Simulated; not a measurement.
# Ba2Au4S4, PBE: a self-consistent calculation at fixed positions

Program: an electronic-structure code (development build), plane waves with its own PAW datasets. The cell is a slab in vacuum. It was generated, and needn't be a real material.

## Input

Lengths are in Å, energies in eV and positions fractional. Keys for the starting density, mixing and convergence are left out.

```yaml
crystal:
  lattice:
    - [6.490004, 0.0, 0.0]
    - [3.141246, -7.222617, 0.0]
    - [0.0, 0.0, 14.158818]
  atoms:
    - { symbol: Ba, position: [0.199311, 0.607763, 0.340803] }
    - { symbol: Ba, position: [0.486032, 0.983126, 0.252544] }
    - { symbol: Au, position: [0.959636, 0.611089, 0.100617] }
    - { symbol: Au, position: [0.963823, 0.093638, 0.093502] }
    - { symbol: Au, position: [0.453118, 0.589493, 0.101173] }
    - { symbol: Au, position: [0.845407, 0.319952, 0.309077] }
    - { symbol: S, position: [0.580414, 0.797715, 0.052151] }
    - { symbol: S, position: [0.684636, 0.6148, 0.343263] }
    - { symbol: S, position: [0.311723, 0.393755, 0.153101] }
    - { symbol: S, position: [0.008763, 0.980574, 0.257159] }
kpoints:
  mp_grid: { grid: [3, 3, 1], shift: [0.0, 0.0, 0.0] }
magnetization:
  spin_polarized: false
scf:
  occupations: { method: fermi_dirac }
  lower_state_search: "off"
hamiltonian:
  pseudopotentials: { kind: paw }
  xc: pbe
basis:
  ecutwfc: 420
```

## Result

- Free energy: -68109.9642 eV per cell, -6810.9964 eV per atom (its zero depends on the PAW datasets)
- Energy extrapolated to zero smearing: -68109.9202 eV per cell
- Valence electrons: 120
- k-points at the start of the run: 5
- Spin: not polarised

Electrons near each atom are the smooth valence density's integral over a sphere (radii in Å: Ba 1.40, Au 1.40, S 1.32). The spheres may overlap, only waves up to 11 Å⁻¹ are summed, and the values aren't ionic charges.

| Atom | Electrons |
|---|---|
| Ba 1 | 7.35 |
| Ba 2 | 7.35 |
| Au 3 | 17.81 |
| Au 4 | 17.59 |
| Au 5 | 18.06 |
| Au 6 | 17.89 |
| S 7 | 5.43 |
| S 8 | 5.49 |
| S 9 | 5.52 |
| S 10 | 5.31 |

Long-wave Fourier components of the smooth valence density, as its integral over the cell times exp(-iG·r), in electrons:

| h k l | d, Å | Re | Im |
|---|---|---|---|
| 0 0 1 | 14.159 | 39.0 | -84.1 |
| 0 1 0 | 7.223 | -20.7 | 6.95 |
| 0 0 2 | 7.079 | -12.0 | -32.7 |
| 0 1 1 | 6.434 | -4.07 | 25.8 |
| 0 1 -1 | 6.434 | -3.12 | -1.38 |
| 1 0 0 | 5.952 | 17.5 | 11.8 |
| 1 1 0 | 5.888 | 18.8 | -15.5 |
| 1 0 1 | 5.487 | 13.4 | -14.6 |
| 1 0 -1 | 5.487 | -3.99 | 10.9 |
| 1 1 1 | 5.437 | -5.80 | -12.0 |
| 1 1 -1 | 5.437 | 17.2 | 14.8 |
| 0 1 2 | 5.056 | 10.0 | 16.0 |
| 0 1 -2 | 5.056 | -15.4 | 10.0 |
| 0 0 3 | 4.720 | 10.2 | -33.3 |

This state isn't known to be the ground state.
